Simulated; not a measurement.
# CrF6Pr2Li, r2SCAN: a self-consistent calculation at fixed positions

Program: an electronic-structure code (development build), plane waves with its own PAW datasets. The cell is a known structure type with other elements put in, at an estimated volume. It was generated, and needn't be a real material.

## Input

Lengths are in Å, energies in eV and positions fractional. Keys for the starting density, mixing and convergence are left out.

```yaml
crystal:
  lattice:
    - [0.0, 3.99957262, 3.99957262]
    - [3.99957262, 0.0, 3.99957262]
    - [3.99957262, 3.99957262, 0.0]
  atoms:
    - { symbol: Cr, position: [0.0, 0.0, 0.0] }
    - { symbol: F, position: [0.7707, 0.2293, 0.2293] }
    - { symbol: F, position: [0.2293, 0.7707, 0.2293] }
    - { symbol: F, position: [0.2293, 0.7707, 0.7707] }
    - { symbol: F, position: [0.7707, 0.2293, 0.7707] }
    - { symbol: F, position: [0.2293, 0.2293, 0.7707] }
    - { symbol: F, position: [0.7707, 0.7707, 0.2293] }
    - { symbol: Pr, position: [0.25, 0.25, 0.25] }
    - { symbol: Pr, position: [0.75, 0.75, 0.75] }
    - { symbol: Li, position: [0.5, 0.5, 0.5] }
kpoints:
  mp_grid: { grid: [4, 4, 4], shift: [0.0, 0.0, 0.0] }
magnetization:
  spin_polarized: true
scf:
  occupations: { method: gaussian, width: 0.0161 }
hamiltonian:
  pseudopotentials: { kind: paw }
  xc: r2scan
basis:
  ecutwfc: 500
```

## Result

- Free energy: -22353.6017 eV per cell, -2235.3602 eV per atom (its zero depends on the PAW datasets)
- Energy extrapolated to zero smearing: -22353.6004 eV per cell
- Valence electrons: 85
- k-points at the start of the run: 36 (the crystal's symmetry wasn't imposed)
- Spin: collinear
- Total spin moment of the cell: about 5.0 μB

Electrons near each atom are the smooth valence density's integral over a sphere (radii in Å: Cr 1.40, F 0.96, Pr 1.40, Li 1.40). The spheres may overlap, only waves up to 11 Å⁻¹ are summed, and the values aren't ionic charges. The spin moments are the program's own, from other spheres that don't overlap.

| Atom | Electrons | Spin moment, μB |
|---|---|---|
| Cr 1 | 15.58 | -1.64 |
| F 2 | 6.81 | -0.01 |
| F 3 | 6.81 | -0.01 |
| F 4 | 6.81 | -0.01 |
| F 5 | 6.81 | -0.01 |
| F 6 | 6.81 | -0.01 |
| F 7 | 6.81 | -0.01 |
| Pr 8 | 10.60 | 2.92 |
| Pr 9 | 10.60 | 2.92 |
| Li 10 | 2.86 | 0.01 |

Long-wave Fourier components of the smooth valence density, as its integral over the cell times exp(-iG·r), in electrons:

| h k l | d, Å | Re | Im |
|---|---|---|---|
| 0 0 1 | 4.618 | 14.2 | 0.00 |
| 0 1 0 | 4.618 | 14.2 | 0.00 |
| 1 0 0 | 4.618 | 14.2 | 0.00 |
| 1 1 1 | 4.618 | 14.2 | 0.00 |
| 0 1 1 | 4.000 | 9.72 | 0.00 |
| 1 0 1 | 4.000 | 9.72 | 0.00 |
| 1 1 0 | 4.000 | 9.72 | 0.00 |
| 0 1 -1 | 2.828 | 11.6 | 0.00 |
| 1 0 -1 | 2.828 | 11.7 | 0.00 |
| 1 1 2 | 2.828 | 11.7 | 0.00 |
| 1 2 1 | 2.828 | 11.6 | 0.00 |
| 1 -1 0 | 2.828 | 11.6 | 0.00 |
| 2 1 1 | 2.828 | 11.7 | 0.00 |
| 0 1 2 | 2.412 | 5.33 | 0.00 |

This state isn't known to be the ground state. An open f shell has many self-consistent states, and a run often ends in a higher one.
